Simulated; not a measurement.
# Hf2B2F8, r2SCAN: a self-consistent calculation at fixed positions

Program: an electronic-structure code (development build), plane waves with its own PAW datasets. The cell is a slab in vacuum. It was generated, and needn't be a real material.

## Input

Lengths are in Å, energies in eV and positions fractional. Keys for the starting density, mixing and convergence are left out.

```yaml
crystal:
  lattice:
    - [5.65992, 0.0, 0.0]
    - [-1.567816, -5.318933, 0.0]
    - [0.0, 0.0, 20.39118486]
  atoms:
    - { symbol: Hf, position: [0.819076, 0.684548, 0.41684679] }
    - { symbol: Hf, position: [0.655761, 0.849824, 0.58315321] }
    - { symbol: B, position: [0.030126, 0.488178, 0.52578459] }
    - { symbol: B, position: [0.409128, 0.055407, 0.47876502] }
    - { symbol: F, position: [0.190233, 0.001645, 0.43381311] }
    - { symbol: F, position: [0.84789, 0.671322, 0.52972036] }
    - { symbol: F, position: [0.532132, 0.347253, 0.44064006] }
    - { symbol: F, position: [0.053539, 0.464436, 0.45016369] }
    - { symbol: F, position: [0.284623, 0.580037, 0.56385191] }
    - { symbol: F, position: [0.399521, 0.087847, 0.56053947] }
    - { symbol: F, position: [0.937637, 0.23051, 0.56724036] }
    - { symbol: F, position: [0.624404, 0.893469, 0.46892211] }
kpoints:
  mp_grid: { grid: [4, 4, 1], shift: [0.5, 0.0, 0.0] }
magnetization:
  spin_polarized: false
scf:
  occupations: { method: fermi_dirac }
  lower_state_search: "off"
hamiltonian:
  pseudopotentials: { kind: paw }
  xc: r2scan
efield:
  axis: 3
  dipole_correction: true
basis:
  ecutwfc: 500
```

## Result

- Free energy: -38250.2153 eV per cell, -3187.5179 eV per atom (its zero depends on the PAW datasets)
- Energy extrapolated to zero smearing: -38249.9450 eV per cell
- Valence electrons: 114
- k-points at the start of the run: 8
- Spin: not polarised

Electrons near each atom are the smooth valence density's integral over a sphere (radii in Å: Hf 1.40, B 1.15, F 0.96). The spheres may overlap, only waves up to 11 Å⁻¹ are summed, and the values aren't ionic charges.

| Atom | Electrons |
|---|---|
| Hf 1 | 23.86 |
| Hf 2 | 23.88 |
| B 3 | 3.38 |
| B 4 | 3.13 |
| F 5 | 6.77 |
| F 6 | 6.84 |
| F 7 | 6.73 |
| F 8 | 6.77 |
| F 9 | 6.75 |
| F 10 | 6.71 |
| F 11 | 6.73 |
| F 12 | 6.79 |

Long-wave Fourier components of the smooth valence density, as its integral over the cell times exp(-iG·r), in electrons:

| h k l | d, Å | Re | Im |
|---|---|---|---|
| 0 0 1 | 20.391 | -103 | 0.69 |
| 0 0 2 | 10.196 | 71.8 | -1.10 |
| 0 0 3 | 6.797 | -31.4 | 1.02 |
| 1 0 0 | 5.429 | -2.29 | 32.6 |
| 0 1 0 | 5.319 | 3.13 | 33.6 |
| 1 0 1 | 5.246 | 2.90 | -37.2 |
| 1 0 -1 | 5.246 | 1.03 | -18.8 |
| 0 1 1 | 5.147 | -1.41 | -19.5 |
| 0 1 -1 | 5.147 | -3.68 | -38.5 |
| 0 0 4 | 5.098 | -7.94 | -0.37 |
| 1 0 2 | 4.792 | -2.71 | 31.3 |
| 1 0 -2 | 4.792 | 0.51 | 0.85 |
| 0 1 2 | 4.716 | -0.76 | 1.13 |
| 0 1 -2 | 4.716 | 2.75 | 32.9 |

This state isn't known to be the ground state.
